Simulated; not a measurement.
# Cr2Sb2, r2SCAN with spin-orbit coupling: a self-consistent calculation at fixed positions

Program: an electronic-structure code (development build), plane waves with its own PAW datasets. The cell is strained, with displaced atoms. It was generated, and needn't be a real material.

## Input

Lengths are in Å, energies in eV and positions fractional. Keys for the starting density, mixing and convergence are left out.

```yaml
crystal:
  lattice:
    - [1.957451, 3.591649, 0.010851]
    - [-2.055609, 3.648321, 0.011119]
    - [-0.000355, 0.016798, 5.4598]
  atoms:
    - { symbol: Cr, position: [0.048123, 0.994938, 0.002235] }
    - { symbol: Cr, position: [0.976238, 0.045015, 0.528686] }
    - { symbol: Sb, position: [0.348527, 0.319582, 0.228299] }
    - { symbol: Sb, position: [0.646983, 0.688227, 0.750609] }
kpoints:
  mp_grid: { grid: [5, 5, 4], shift: [0.0, 0.5, 0.0] }
magnetization:
  noncollinear: true
  spin_orbit: true
scf:
  occupations: { method: fermi_dirac }
hamiltonian:
  pseudopotentials: { kind: paw_fr }
  xc: r2scan
basis:
  ecutwfc: 500
```

## Result

- Free energy: -19737.5459 eV per cell, -4934.3865 eV per atom (its zero depends on the PAW datasets)
- Energy extrapolated to zero smearing: -19737.4287 eV per cell
- Valence electrons: 58
- k-points at the start of the run: 51
- Spin: spinor wavefunctions, with every site's spin moment under 0.01 μB

Electrons near each atom are the smooth valence density's integral over a sphere (radii in Å: Cr 1.40, Sb 1.40). The spheres may overlap, only waves up to 11 Å⁻¹ are summed, and the values aren't ionic charges.

| Atom | Electrons |
|---|---|
| Cr 1 | 13.50 |
| Cr 2 | 13.35 |
| Sb 3 | 13.24 |
| Sb 4 | 13.33 |

Long-wave Fourier components of the smooth valence density, as the integral over the cell of the density times exp(-iG·r), in electrons:

| h k l | d, Å | Re | Im |
|---|---|---|---|
| 0 0 1 | 5.460 | 1.95 | 2.16 |
| 1 1 0 | 3.619 | 10.3 | -4.13 |
| 0 1 0 | 3.551 | 12.3 | -2.38 |
| 1 0 0 | 3.468 | 8.18 | -1.72 |
| 1 1 1 | 3.025 | 14.9 | 1.12 |
| 1 1 -1 | 3.008 | -16.2 | -1.65 |
| 0 1 1 | 2.981 | -15.6 | 3.70 |
| 0 1 -1 | 2.973 | 15.6 | -0.04 |
| 1 0 1 | 2.932 | -15.1 | -3.82 |
| 1 0 -1 | 2.924 | 13.3 | -6.41 |
| 0 0 2 | 2.730 | 0.75 | -5.53 |
| 1 1 2 | 2.186 | 21.1 | -4.57 |
| 1 1 -2 | 2.173 | 18.6 | -0.83 |
| 0 1 2 | 2.167 | 16.2 | -3.85 |

This state isn't known to be the ground state.
